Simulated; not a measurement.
# F12ZrV2Hf, r2SCAN: a self-consistent calculation at fixed positions

Program: an electronic-structure code (development build), plane waves with its own PAW datasets. The cell is a stack of two films. It was generated, and needn't be a real material.

## Input

Lengths are in Å, energies in eV and positions fractional. Keys for the starting density, mixing and convergence are left out.

```yaml
crystal:
  lattice:
    - [5.691508, -0.00406, 0.015197]
    - [2.84927, -4.944076, 0.017061]
    - [0.027271, -0.019606, 10.193469]
  atoms:
    - { symbol: F, position: [0.377021, 0.431924, 0.415035] }
    - { symbol: F, position: [0.911711, 0.406588, 0.406988] }
    - { symbol: F, position: [0.74871, 0.718711, 0.171927] }
    - { symbol: F, position: [0.215231, 0.738115, 0.185931] }
    - { symbol: F, position: [0.915, 0.896482, 0.399978] }
    - { symbol: F, position: [0.237764, 0.248203, 0.176119] }
    - { symbol: Zr, position: [0.05407, 0.567885, 0.28917] }
    - { symbol: V, position: [0.41685, 0.897433, 0.066822] }
    - { symbol: F, position: [0.326808, 0.238291, 0.550722] }
    - { symbol: F, position: [0.985417, 0.918335, 0.79283] }
    - { symbol: F, position: [0.020636, 0.399821, 0.793137] }
    - { symbol: F, position: [0.330933, 0.756831, 0.542571] }
    - { symbol: F, position: [0.822486, 0.75775, 0.558999] }
    - { symbol: F, position: [0.517706, 0.402699, 0.786783] }
    - { symbol: V, position: [0.165958, 0.580334, 0.674727] }
    - { symbol: Hf, position: [0.837571, 0.26323, 0.903268] }
kpoints:
  mp_grid: { grid: [4, 4, 2], shift: [0.5, 0.5, 0.5] }
magnetization:
  spin_polarized: false
scf:
  occupations: { method: fermi_dirac }
  lower_state_search: "off"
hamiltonian:
  pseudopotentials: { kind: paw }
  xc: r2scan
basis:
  ecutwfc: 500
```

## Result

- Free energy: -35480.1912 eV per cell, -2217.5120 eV per atom (its zero depends on the PAW datasets)
- Energy extrapolated to zero smearing: -35479.9277 eV per cell
- Valence electrons: 148
- k-points at the start of the run: 16
- Spin: not polarised

Electrons near each atom are the smooth valence density's integral over a sphere (radii in Å: F 0.96, Zr 1.40, V 1.40, Hf 1.40). The spheres may overlap, only waves up to 11 Å⁻¹ are summed, and the values aren't ionic charges.

| Atom | Electrons |
|---|---|
| F 1 | 6.69 |
| F 2 | 6.74 |
| F 3 | 6.83 |
| F 4 | 6.78 |
| F 5 | 6.71 |
| F 6 | 6.79 |
| Zr 7 | 10.88 |
| V 8 | 11.78 |
| F 9 | 6.54 |
| F 10 | 6.75 |
| F 11 | 6.79 |
| F 12 | 6.54 |
| F 13 | 6.56 |
| F 14 | 6.77 |
| V 15 | 11.89 |
| Hf 16 | 23.94 |

Long-wave Fourier components of the smooth valence density, as its integral over the cell times exp(-iG·r), in electrons:

| h k l | d, Å | Re | Im |
|---|---|---|---|
| 0 0 1 | 10.193 | 0.19 | 5.71 |
| 0 0 2 | 5.097 | -4.42 | 8.86 |
| 0 1 0 | 4.942 | -21.8 | -0.44 |
| 1 1 0 | 4.935 | 1.74 | 5.69 |
| 1 0 0 | 4.929 | 26.9 | -7.91 |
| 0 1 1 | 4.454 | 34.0 | -21.5 |
| 1 1 1 | 4.453 | 11.9 | -7.42 |
| 1 0 1 | 4.442 | -13.0 | 22.3 |
| 0 1 -1 | 4.440 | -5.70 | -12.0 |
| 1 0 -1 | 4.433 | 8.22 | 9.44 |
| 1 1 -1 | 4.431 | 14.4 | -54.4 |
| 1 1 2 | 3.557 | 7.25 | 9.39 |
| 0 1 2 | 3.555 | 52.2 | -14.4 |
| 1 0 2 | 3.548 | -49.3 | 32.1 |

This state isn't known to be the ground state.
